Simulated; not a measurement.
# Ir4Sb4S4, r2SCAN: a self-consistent calculation at fixed positions

Program: an electronic-structure code (development build), plane waves with its own PAW datasets. The cell matches entry 9001248 of the Crystallography Open Database, at 0.995 times its volume per atom.

## Input

Lengths are in Å, energies in eV and positions fractional. Keys for the starting density, mixing and convergence are left out.

```yaml
crystal:
  lattice:
    - [6.015641, 0.0, 0.0]
    - [0.0, 6.015641, 0.0]
    - [0.0, 0.0, 6.015641]
  atoms:
    - { symbol: Ir, position: [0.9933, 0.2612, 0.0022] }
    - { symbol: Ir, position: [0.0067, 0.7388, 0.5022] }
    - { symbol: Ir, position: [0.5067, 0.2612, 0.5022] }
    - { symbol: Ir, position: [0.4933, 0.7388, 0.0022] }
    - { symbol: Sb, position: [0.3776, 0.6276, 0.3776] }
    - { symbol: Sb, position: [0.6224, 0.3724, 0.8776] }
    - { symbol: Sb, position: [0.1224, 0.6276, 0.8776] }
    - { symbol: Sb, position: [0.8776, 0.3724, 0.3776] }
    - { symbol: S, position: [0.6224, 0.8724, 0.6224] }
    - { symbol: S, position: [0.3776, 0.1276, 0.1224] }
    - { symbol: S, position: [0.8776, 0.8724, 0.1224] }
    - { symbol: S, position: [0.1224, 0.1276, 0.6224] }
kpoints:
  mp_grid: { grid: [3, 3, 3], shift: [0.0, 0.0, 0.0] }
magnetization:
  spin_polarized: false
scf:
  occupations: { method: fermi_dirac }
  lower_state_search: "off"
hamiltonian:
  pseudopotentials: { kind: paw }
  xc: r2scan
basis:
  ecutwfc: 500
```

## Result

- Free energy: -77419.8356 eV per cell, -6451.6530 eV per atom (its zero depends on the PAW datasets)
- Energy extrapolated to zero smearing: -77419.8352 eV per cell
- Valence electrons: 152
- k-points at the start of the run: 8
- Spin: not polarised

Electrons near each atom are the smooth valence density's integral over a sphere (radii in Å: Ir 1.40, Sb 1.40, S 1.32). The spheres may overlap, only waves up to 11 Å⁻¹ are summed, and the values aren't ionic charges.

| Atom | Electrons |
|---|---|
| Ir 1 | 16.36 |
| Ir 2 | 16.36 |
| Ir 3 | 16.36 |
| Ir 4 | 16.36 |
| Sb 5 | 13.54 |
| Sb 6 | 13.54 |
| Sb 7 | 13.54 |
| Sb 8 | 13.54 |
| S 9 | 5.40 |
| S 10 | 5.40 |
| S 11 | 5.40 |
| S 12 | 5.40 |

Long-wave Fourier components of the smooth valence density, as the integral over the cell of the density times exp(-iG·r), in electrons:

| h k l | d, Å | Re | Im |
|---|---|---|---|
| 0 1 0 | 6.016 | -26.3 | 0.00 |
| 1 1 0 | 4.254 | 16.7 | 0.00 |
| 1 -1 0 | 4.254 | -16.7 | 0.00 |
| 1 1 1 | 3.473 | -10.3 | -25.9 |
| 1 1 -1 | 3.473 | 10.3 | -25.9 |
| 1 -1 1 | 3.473 | 10.3 | 25.9 |
| 1 -1 -1 | 3.473 | -10.3 | 25.9 |
| 0 0 2 | 3.008 | 41.7 | 23.8 |
| 0 2 0 | 3.008 | -41.2 | 0.00 |
| 2 0 0 | 3.008 | 41.5 | 0.00 |
| 0 1 2 | 2.690 | -3.43 | -28.1 |
| 0 1 -2 | 2.690 | -3.43 | 28.1 |
| 1 2 0 | 2.690 | -28.5 | 0.00 |
| 1 -2 0 | 2.690 | 28.5 | 0.00 |

This state isn't known to be the ground state.
